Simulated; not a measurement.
# Pt4S5K2, a composed functional: a self-consistent calculation at fixed positions

Program: an electronic-structure code (development build), plane waves with its own PAW datasets. The cell is a crystal's, with a point defect. It was generated, and needn't be a real material.

## Input

Lengths are in Å, energies in eV and positions fractional. Keys for the starting density, mixing and convergence are left out.

```yaml
crystal:
  lattice:
    - [7.33151, 0.11359, -0.05098]
    - [-3.567383, 5.779212, -0.054752]
    - [-3.679363, 1.804209, 6.088511]
  atoms:
    - { symbol: Pt, position: [0.999485, 0.493834, 0.506523] }
    - { symbol: Pt, position: [0.494113, 0.006613, 0.495282] }
    - { symbol: Pt, position: [0.007139, 0.999978, 0.500358] }
    - { symbol: S, position: [0.736978, 0.773164, 0.684145] }
    - { symbol: S, position: [0.231562, 0.27203, 0.692255] }
    - { symbol: S, position: [0.274384, 0.736551, 0.314389] }
    - { symbol: S, position: [0.769186, 0.723494, 0.316309] }
    - { symbol: S, position: [0.277567, 0.233514, 0.313527] }
    - { symbol: K, position: [0.701931, 0.301367, 0.093943] }
    - { symbol: K, position: [0.30937, 0.707967, 0.897559] }
    - { symbol: Pt, position: [0.501029, 0.506954, 0.498291] }
kpoints:
  mp_grid: { grid: [3, 3, 3], shift: [0.5, 0.0, 0.5] }
magnetization:
  spin_polarized: false
scf:
  occupations: { method: fermi_dirac }
  lower_state_search: "off"
hamiltonian:
  pseudopotentials: { kind: paw }
  xc: { exchange: r2scan, correlation: pbe }
basis:
  ecutwfc: 500
```

## Result

- Free energy: -57759.8010 eV per cell, -5250.8910 eV per atom (its zero depends on the PAW datasets)
- Energy extrapolated to zero smearing: -57759.7949 eV per cell
- Valence electrons: 120
- k-points at the start of the run: 14
- Spin: not polarised

Electrons near each atom are the smooth valence density's integral over a sphere (radii in Å: Pt 1.40, S 1.32, K 1.40). The spheres may overlap, only waves up to 11 Å⁻¹ are summed, and the values aren't ionic charges.

| Atom | Electrons |
|---|---|
| Pt 1 | 17.01 |
| Pt 2 | 17.16 |
| Pt 3 | 17.30 |
| S 4 | 5.64 |
| S 5 | 5.63 |
| S 6 | 5.58 |
| S 7 | 5.64 |
| S 8 | 5.71 |
| K 9 | 7.85 |
| K 10 | 7.86 |
| Pt 11 | 17.42 |

Long-wave Fourier components of the smooth valence density, as its integral over the cell times exp(-iG·r), in electrons:

| h k l | d, Å | Re | Im |
|---|---|---|---|
| 0 0 1 | 6.088 | -60.3 | -4.02 |
| 1 0 0 | 5.904 | -5.56 | -5.66 |
| 1 -1 -1 | 5.796 | -6.28 | -3.47 |
| 0 1 0 | 5.600 | -4.75 | 4.20 |
| 1 0 -1 | 5.250 | -7.24 | 0.94 |
| 1 -1 0 | 5.089 | 1.81 | -0.04 |
| 0 1 1 | 4.856 | -6.69 | -1.61 |
| 2 -1 -1 | 3.664 | 8.47 | -1.05 |
| 1 -1 -2 | 3.654 | -5.50 | 0.46 |
| 1 0 1 | 3.650 | 0.46 | 3.77 |
| 0 1 -1 | 3.644 | 0.81 | -0.96 |
| 1 1 0 | 3.481 | 1.54 | -2.25 |
| 1 -2 -1 | 3.390 | 8.02 | 2.58 |
| 1 0 -2 | 3.197 | -12.1 | 4.60 |

This state isn't known to be the ground state.
